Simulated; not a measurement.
# Mo2K2S4, a composed functional +U: a self-consistent calculation at fixed positions

Program: an electronic-structure code (development build), plane waves with its own PAW datasets. The cell is a known structure type with other elements put in, at an estimated volume. It was generated, and needn't be a real material.

## Input

Lengths are in Å, energies in eV and positions fractional. Keys for the starting density, mixing and convergence are left out.

```yaml
crystal:
  lattice:
    - [3.572591, 5.875922, 0.0]
    - [3.572591, -5.875922, 0.0]
    - [2.219422, 0.0, -5.228623]
  atoms:
    - { symbol: Mo, position: [0.9967, 0.0033, 0.75] }
    - { symbol: Mo, position: [0.0033, 0.9967, 0.25] }
    - { symbol: K, position: [0.3547, 0.6453, 0.75] }
    - { symbol: K, position: [0.6453, 0.3547, 0.25] }
    - { symbol: S, position: [0.28, 0.08, 0.908] }
    - { symbol: S, position: [0.92, 0.72, 0.592] }
    - { symbol: S, position: [0.72, 0.92, 0.092] }
    - { symbol: S, position: [0.08, 0.28, 0.408] }
kpoints:
  mp_grid: { grid: [3, 3, 4], shift: [0.0, 0.0, 0.0] }
magnetization:
  spin_polarized: false
scf:
  occupations: { method: cold, width: 0.0446 }
  lower_state_search: "off"
hamiltonian:
  pseudopotentials: { kind: paw }
  xc:
    exchange: { pbe: { weight: 1.0, kappa: 0.929, mu: 0.2401 } }
    correlation: lda
  hubbard:
    projectors: all-electron-ortho-atomic
    sites: [{ species: Mo, l: d, u: 2.79, j: 0.5 }]
basis:
  ecutwfc: 420
```

## Result

- Free energy: -16862.2072 eV per cell, -2107.7759 eV per atom (its zero depends on the PAW datasets)
- Energy extrapolated to zero smearing: -16862.2066 eV per cell
- Valence electrons: 70
- k-points at the start of the run: 14
- Spin: not polarised

Electrons near each atom are the smooth valence density's integral over a sphere (radii in Å: Mo 1.40, K 1.40, S 1.32). The spheres may overlap, only waves up to 11 Å⁻¹ are summed, and the values aren't ionic charges.

| Atom | Electrons |
|---|---|
| Mo 1 | 13.46 |
| Mo 2 | 13.46 |
| K 3 | 7.80 |
| K 4 | 7.80 |
| S 5 | 5.75 |
| S 6 | 5.75 |
| S 7 | 5.75 |
| S 8 | 5.75 |

Eigenvalues of the Hubbard occupation matrices (for one spin):

- Mo 1 4d: 0.42 0.42 0.60 0.63 0.68
- Mo 2 4d: 0.42 0.42 0.60 0.63 0.68

Long-wave Fourier components of the smooth valence density, as its integral over the cell times exp(-iG·r), in electrons:

| h k l | d, Å | Re | Im |
|---|---|---|---|
| 1 -1 0 | 5.876 | 25.9 | 0.00 |
| 0 1 0 | 5.739 | 21.2 | 0.00 |
| 1 0 0 | 5.739 | 21.2 | 0.00 |
| 0 1 1 | 4.756 | -4.65 | 0.00 |
| 1 0 1 | 4.756 | 4.65 | 0.00 |
| 1 -1 1 | 3.906 | -4.66 | 0.00 |
| 1 -1 -1 | 3.906 | 4.66 | 0.00 |
| 1 -2 0 | 3.366 | 25.8 | 0.00 |
| 2 -1 0 | 3.366 | 25.8 | 0.00 |
| 0 1 -1 | 3.340 | 15.8 | 0.00 |
| 1 0 -1 | 3.340 | -15.8 | 0.00 |
| 1 1 0 | 3.289 | 20.0 | 0.00 |
| 1 -2 -1 | 3.129 | 2.56 | 0.00 |
| 2 -1 1 | 3.129 | -2.56 | 0.00 |

This state isn't known to be the ground state.
